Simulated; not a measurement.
# Be16O16, PBEsol +U: a self-consistent calculation at fixed positions

Program: an electronic-structure code (development build), plane waves with its own PAW datasets. The cell is a crystal's, with a point defect. It was generated, and needn't be a real material.

## Input

Lengths are in Å, energies in eV and positions fractional. Keys for the starting density, mixing and convergence are left out.

```yaml
crystal:
  lattice:
    - [5.42009199, 0.0, 0.0]
    - [-2.710046, 4.69393736, 0.0]
    - [0.0, 0.0, 8.75344857]
  atoms:
    - { symbol: Be, position: [0.166666667, 0.833333333, 0.0] }
    - { symbol: Be, position: [0.166666667, 0.833333333, 0.5] }
    - { symbol: Be, position: [0.184974271, 0.342487136, 0.00332283] }
    - { symbol: Be, position: [0.166666667, 0.333333333, 0.5] }
    - { symbol: Be, position: [0.657512864, 0.815025729, 0.00332283] }
    - { symbol: Be, position: [0.666666667, 0.833333333, 0.5] }
    - { symbol: Be, position: [0.657512864, 0.342487136, 0.00332283] }
    - { symbol: Be, position: [0.666666667, 0.333333333, 0.5] }
    - { symbol: Be, position: [0.333333333, 0.666666667, 0.25] }
    - { symbol: Be, position: [0.333333333, 0.666666667, 0.75] }
    - { symbol: Be, position: [0.333333333, 0.166666667, 0.25] }
    - { symbol: Be, position: [0.333333333, 0.166666667, 0.75] }
    - { symbol: Be, position: [0.833333333, 0.666666667, 0.25] }
    - { symbol: Be, position: [0.833333333, 0.666666667, 0.75] }
    - { symbol: Be, position: [0.833333333, 0.166666667, 0.25] }
    - { symbol: Be, position: [0.833333333, 0.166666667, 0.739635662] }
    - { symbol: O, position: [0.166666667, 0.833333333, 0.1895] }
    - { symbol: O, position: [0.166666667, 0.833333333, 0.6895] }
    - { symbol: O, position: [0.166666667, 0.333333333, 0.1895] }
    - { symbol: O, position: [0.166666667, 0.333333333, 0.6895] }
    - { symbol: O, position: [0.666666667, 0.833333333, 0.1895] }
    - { symbol: O, position: [0.666666667, 0.833333333, 0.6895] }
    - { symbol: O, position: [0.666666667, 0.333333333, 0.1895] }
    - { symbol: O, position: [0.666666667, 0.333333333, 0.6895] }
    - { symbol: O, position: [0.333333333, 0.666666667, 0.4395] }
    - { symbol: O, position: [0.333333333, 0.666666667, 0.9395] }
    - { symbol: O, position: [0.333333333, 0.166666667, 0.4395] }
    - { symbol: O, position: [0.333333333, 0.166666667, 0.9395] }
    - { symbol: O, position: [0.833333333, 0.666666667, 0.4395] }
    - { symbol: O, position: [0.833333333, 0.666666667, 0.9395] }
    - { symbol: O, position: [0.833333333, 0.166666667, 0.4395] }
    - { symbol: O, position: [0.833333333, 0.166666667, 0.9395], spin: 1.0 }
kpoints:
  mp_grid: { grid: [4, 4, 2], shift: [0.0, 0.0, 0.5] }
magnetization:
  spin_polarized: true
scf:
  occupations: { method: fermi_dirac }
hamiltonian:
  pseudopotentials: { kind: paw }
  xc: pbesol
  hubbard:
    projectors: all-electron-ortho-atomic
    sites: [{ species: O, l: p, u_eff: 7.04 }]
basis:
  ecutwfc: 420
total_charge: 1
```

## Result

- Free energy: -10449.6364 eV per cell, -326.5511 eV per atom (its zero depends on the PAW datasets)
- Energy extrapolated to zero smearing: -10449.6354 eV per cell
- Valence electrons: 127
- k-points at the start of the run: 5
- Spin: collinear
- Total spin moment of the cell: about 1.0 μB

Electrons near each atom are the smooth valence density's integral over a sphere (radii in Å: Be 1.31, O 0.95). The spheres may overlap, only waves up to 11 Å⁻¹ are summed, and the values aren't ionic charges. The spin moments are the program's own, from other spheres that don't overlap.

| Atom | Electrons | Spin moment, μB |
|---|---|---|
| Be 1 | 4.30 | 0.00 |
| Be 2 | 4.30 | 0.00 |
| Be 3 | 4.32 | 0.00 |
| Be 4 | 4.30 | 0.00 |
| Be 5 | 4.32 | 0.00 |
| Be 6 | 4.30 | 0.00 |
| Be 7 | 4.32 | 0.00 |
| Be 8 | 4.30 | 0.00 |
| Be 9 | 4.30 | 0.00 |
| Be 10 | 4.30 | 0.00 |
| Be 11 | 4.30 | 0.00 |
| Be 12 | 4.30 | 0.00 |
| Be 13 | 4.30 | 0.00 |
| Be 14 | 4.30 | 0.00 |
| Be 15 | 4.29 | 0.00 |
| Be 16 | 4.20 | 0.01 |
| O 17 | 5.97 | 0.00 |
| O 18 | 5.97 | 0.00 |
| O 19 | 5.97 | 0.02 |
| O 20 | 5.97 | 0.02 |
| O 21 | 5.97 | 0.02 |
| O 22 | 5.97 | 0.02 |
| O 23 | 5.97 | 0.02 |
| O 24 | 5.97 | 0.02 |
| O 25 | 5.97 | 0.01 |
| O 26 | 5.99 | 0.00 |
| O 27 | 5.97 | 0.01 |
| O 28 | 5.99 | 0.00 |
| O 29 | 5.97 | 0.01 |
| O 30 | 5.99 | 0.00 |
| O 31 | 5.97 | 0.00 |
| O 32 | 5.61 | 0.64 |

Long-wave Fourier components of the smooth valence density, as its integral over the cell times exp(-iG·r), in electrons:

| h k l | d, Å | Re | Im |
|---|---|---|---|
| 0 0 1 | 8.753 | -0.34 | -0.20 |
| 0 1 0 | 4.694 | -0.33 | 0.43 |
| 1 0 0 | 4.694 | -0.33 | -0.43 |
| 1 -1 0 | 4.694 | 0.33 | -0.43 |
| 0 0 2 | 4.377 | -0.12 | -0.38 |
| 0 1 1 | 4.137 | -0.47 | 0.34 |
| 0 1 -1 | 4.137 | -0.23 | 0.45 |
| 1 0 1 | 4.137 | -0.23 | -0.45 |
| 1 0 -1 | 4.137 | -0.47 | -0.34 |
| 1 -1 1 | 4.137 | 0.47 | -0.34 |
| 1 -1 -1 | 4.137 | 0.23 | -0.45 |
| 0 1 2 | 3.201 | -0.43 | 0.05 |
| 0 1 -2 | 3.201 | 0.00 | 0.33 |
| 1 0 2 | 3.201 | 0.00 | -0.33 |

This state isn't known to be the ground state.
